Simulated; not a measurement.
# Na3SO4F, a composed functional: a self-consistent calculation at fixed positions

Program: an electronic-structure code (development build), plane waves with its own PAW datasets. The cell is strained, with displaced atoms. It was generated, and needn't be a real material.

## Input

Lengths are in Å, energies in eV and positions fractional. Keys for the starting density, mixing and convergence are left out.

```yaml
crystal:
  lattice:
    - [4.811649, -0.015292, 0.00789]
    - [-0.166426, 4.707061, 0.005866]
    - [-0.142764, -0.146045, 4.683051]
  atoms:
    - { symbol: Na, position: [0.47785, 0.510726, 0.994902] }
    - { symbol: Na, position: [0.014853, 0.488276, 0.487005] }
    - { symbol: Na, position: [0.499366, 0.982352, 0.529246] }
    - { symbol: S, position: [0.496844, 0.479948, 0.497191] }
    - { symbol: O, position: [0.304068, 0.318129, 0.32534] }
    - { symbol: O, position: [0.662373, 0.649206, 0.343967] }
    - { symbol: O, position: [0.315381, 0.645757, 0.688751] }
    - { symbol: O, position: [0.683788, 0.318002, 0.644142] }
    - { symbol: F, position: [0.00763, 0.002325, 0.994349] }
kpoints:
  mp_grid: { grid: [4, 4, 4], shift: [0.0, 0.0, 0.0] }
magnetization:
  spin_polarized: false
scf:
  occupations: { method: fermi_dirac, width: 0.0317 }
  lower_state_search: "off"
hamiltonian:
  pseudopotentials: { kind: paw }
  xc: { exchange: { pbe: 0.22, rpbe: 0.78 }, correlation: lyp }
basis:
  ecutwfc: 420
```

## Result

- Free energy: -8456.5460 eV per cell, -939.6162 eV per atom (its zero depends on the PAW datasets)
- Energy extrapolated to zero smearing: -8456.5460 eV per cell
- Valence electrons: 64
- k-points at the start of the run: 36
- Spin: not polarised

Electrons near each atom are the smooth valence density's integral over a sphere (radii in Å: Na 1.40, S 1.32, O 0.95, F 0.96). The spheres may overlap, only waves up to 11 Å⁻¹ are summed, and the values aren't ionic charges.

| Atom | Electrons |
|---|---|
| Na 1 | 9.83 |
| Na 2 | 10.07 |
| Na 3 | 9.60 |
| S 4 | 12.21 |
| O 5 | 6.20 |
| O 6 | 6.30 |
| O 7 | 6.13 |
| O 8 | 6.24 |
| F 9 | 6.64 |

Long-wave Fourier components of the smooth valence density, as its integral over the cell times exp(-iG·r), in electrons:

| h k l | d, Å | Re | Im |
|---|---|---|---|
| 1 0 0 | 4.806 | -14.0 | -2.74 |
| 0 1 0 | 4.704 | -15.9 | -0.96 |
| 0 0 1 | 4.684 | -15.6 | 1.19 |
| 1 -1 0 | 3.430 | 5.92 | 3.55 |
| 1 0 -1 | 3.405 | 5.90 | -0.20 |
| 0 1 -1 | 3.370 | 7.74 | -0.12 |
| 1 0 1 | 3.305 | 5.75 | -3.36 |
| 1 1 0 | 3.298 | 5.88 | -0.12 |
| 0 1 1 | 3.271 | 5.60 | 3.26 |
| 1 -1 1 | 2.768 | 19.5 | -11.8 |
| 1 -1 -1 | 2.767 | 21.5 | 12.2 |
| 1 1 -1 | 2.751 | 22.0 | -10.2 |
| 1 1 1 | 2.645 | 18.9 | 11.7 |
| 2 0 0 | 2.403 | 14.1 | -0.84 |

This state isn't known to be the ground state.
